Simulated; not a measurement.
# C2CuRb, a composed functional: a self-consistent calculation at fixed positions

Program: an electronic-structure code (development build), plane waves with its own PAW datasets. The cell is disordered. It was generated, and needn't be a real material.

## Input

Lengths are in Å, energies in eV and positions fractional. Keys for the starting density, mixing and convergence are left out.

```yaml
crystal:
  lattice:
    - [5.159649, -0.644681, 0.734224]
    - [-1.108686, 4.613966, 1.573087]
    - [0.403001, -0.354732, 4.230653]
  atoms:
    - { symbol: C, position: [0.798436, 0.280431, 0.0778] }
    - { symbol: C, position: [0.852617, 0.196252, 0.60685] }
    - { symbol: Cu, position: [0.459753, 0.399221, 0.497335] }
    - { symbol: Rb, position: [0.133093, 0.848724, 0.230757] }
kpoints:
  mp_grid: { grid: [4, 4, 5], shift: [0.0, 0.5, 0.5] }
magnetization:
  spin_polarized: false
scf:
  occupations: { method: fermi_dirac, width: 0.0151 }
  lower_state_search: "off"
hamiltonian:
  pseudopotentials: { kind: paw }
  xc: { exchange: { rpw86: 0.59, rpbe: 0.41 }, correlation: pbe }
basis:
  ecutwfc: 420
```

## Result

- Free energy: -10433.1735 eV per cell, -2608.2934 eV per atom (its zero depends on the PAW datasets)
- Energy extrapolated to zero smearing: -10433.1728 eV per cell
- Valence electrons: 36
- k-points at the start of the run: 40
- Spin: not polarised

Electrons near each atom are the smooth valence density's integral over a sphere (radii in Å: C 1.06, Cu 1.40, Rb 1.40). The spheres may overlap, only waves up to 11 Å⁻¹ are summed, and the values aren't ionic charges.

| Atom | Electrons |
|---|---|
| C 1 | 3.07 |
| C 2 | 3.07 |
| Cu 3 | 18.00 |
| Rb 4 | 7.46 |

Long-wave Fourier components of the smooth valence density, as its integral over the cell times exp(-iG·r), in electrons:

| h k l | d, Å | Re | Im |
|---|---|---|---|
| 1 0 0 | 4.758 | -9.19 | -3.24 |
| 0 1 0 | 4.560 | -9.44 | -11.0 |
| 1 -1 0 | 4.107 | 9.35 | -8.82 |
| 0 0 1 | 3.940 | -15.1 | -5.36 |
| 1 0 1 | 3.676 | 11.0 | 1.53 |
| 0 1 1 | 3.569 | 16.0 | 7.49 |
| 1 1 1 | 2.874 | -7.92 | -15.1 |
| 1 -1 1 | 2.850 | -19.1 | 4.53 |
| 1 -1 -1 | 2.837 | -9.37 | 2.81 |
| 1 1 0 | 2.826 | 16.3 | 9.85 |
| 1 0 -1 | 2.643 | 15.9 | 5.17 |
| 0 1 -1 | 2.613 | 7.59 | 9.43 |
| 2 -1 0 | 2.509 | -18.3 | -1.20 |
| 1 -2 0 | 2.421 | -10.9 | 8.07 |

This state isn't known to be the ground state.
